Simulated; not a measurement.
# AuC4N4, B3LYP: a self-consistent calculation at fixed positions

Program: an electronic-structure code (development build), plane waves with its own PAW datasets. The system is an isolated atom, molecule or cluster in a periodic box.

## Input

Lengths are in Å, energies in eV and positions fractional. Keys for the starting density, mixing and convergence are left out.

```yaml
crystal:
  lattice:
    - [15.429116, 0.0, 0.0]
    - [0.0, 15.115067, 0.0]
    - [0.0, 0.0, 14.889656]
  atoms:
    - { symbol: Au, position: [0.511581207, 0.446864272, 0.447562563] }
    - { symbol: C, position: [0.403964265, 0.406971884, 0.412277607] }
    - { symbol: "N", position: [0.33508085, 0.373155233, 0.395417251] }
    - { symbol: C, position: [0.533197335, 0.439477559, 0.575745513] }
    - { symbol: "N", position: [0.545288037, 0.43180377, 0.652778997] }
    - { symbol: C, position: [0.524138618, 0.577527876, 0.410532731] }
    - { symbol: "N", position: [0.529921911, 0.657957095, 0.38187812] }
    - { symbol: C, position: [0.614988677, 0.385608046, 0.38981625] }
    - { symbol: "N", position: [0.66491915, 0.342042905, 0.347221003] }
kpoints:
  mp_grid: { grid: [1, 1, 1], shift: [0, 0, 0] }
magnetization:
  spin_polarized: false
scf:
  occupations: { method: fermi_dirac, width: 0.07 }
hamiltonian:
  pseudopotentials: { kind: paw }
  xc: b3lyp
total_charge: -1
basis:
  ecutwfc: 420
```

## Result

- Free energy: -15707.7738 eV per cell, -1745.3082 eV per atom (its zero depends on the PAW datasets)
- Valence electrons: 56
- k-points at the start of the run: 1
- Spin: not polarised

Electrons near each atom are the smooth valence density's integral over a sphere (radii in Å: Au 1.40, C 1.06, N 1.02). The spheres may overlap, only waves up to 11 Å⁻¹ are summed, and the values aren't ionic charges.

| Atom | Electrons |
|---|---|
| Au 1 | 18.51 |
| C 2 | 4.68 |
| N 3 | 5.11 |
| C 4 | 4.70 |
| N 5 | 5.21 |
| C 6 | 4.16 |
| N 7 | 4.91 |
| C 8 | 4.51 |
| N 9 | 5.14 |

Long-wave Fourier components of the smooth valence density, as its integral over the cell times exp(-iG·r), in electrons:

| h k l | d, Å | Re | Im |
|---|---|---|---|
| 1 0 0 | 15.429 | -47.5 | 5.56 |
| 0 1 0 | 15.115 | -44.6 | -16.2 |
| 0 0 1 | 14.890 | -44.3 | -17.4 |
| 1 1 0 | 10.797 | 40.1 | 7.20 |
| 1 -1 0 | 10.797 | 37.6 | -14.7 |
| 1 0 1 | 10.714 | 39.5 | 9.53 |
| 1 0 -1 | 10.714 | 37.1 | -15.7 |
| 0 1 1 | 10.607 | 31.9 | 24.0 |
| 0 1 -1 | 10.607 | 40.1 | 0.75 |
| 1 1 1 | 8.741 | -31.0 | -15.5 |
| 1 1 -1 | 8.741 | -32.7 | 2.41 |
| 1 -1 1 | 8.741 | -32.5 | 2.68 |
| 1 -1 -1 | 8.741 | -31.0 | 19.2 |
| 2 0 0 | 7.715 | 29.5 | -9.77 |

This state isn't known to be the ground state.
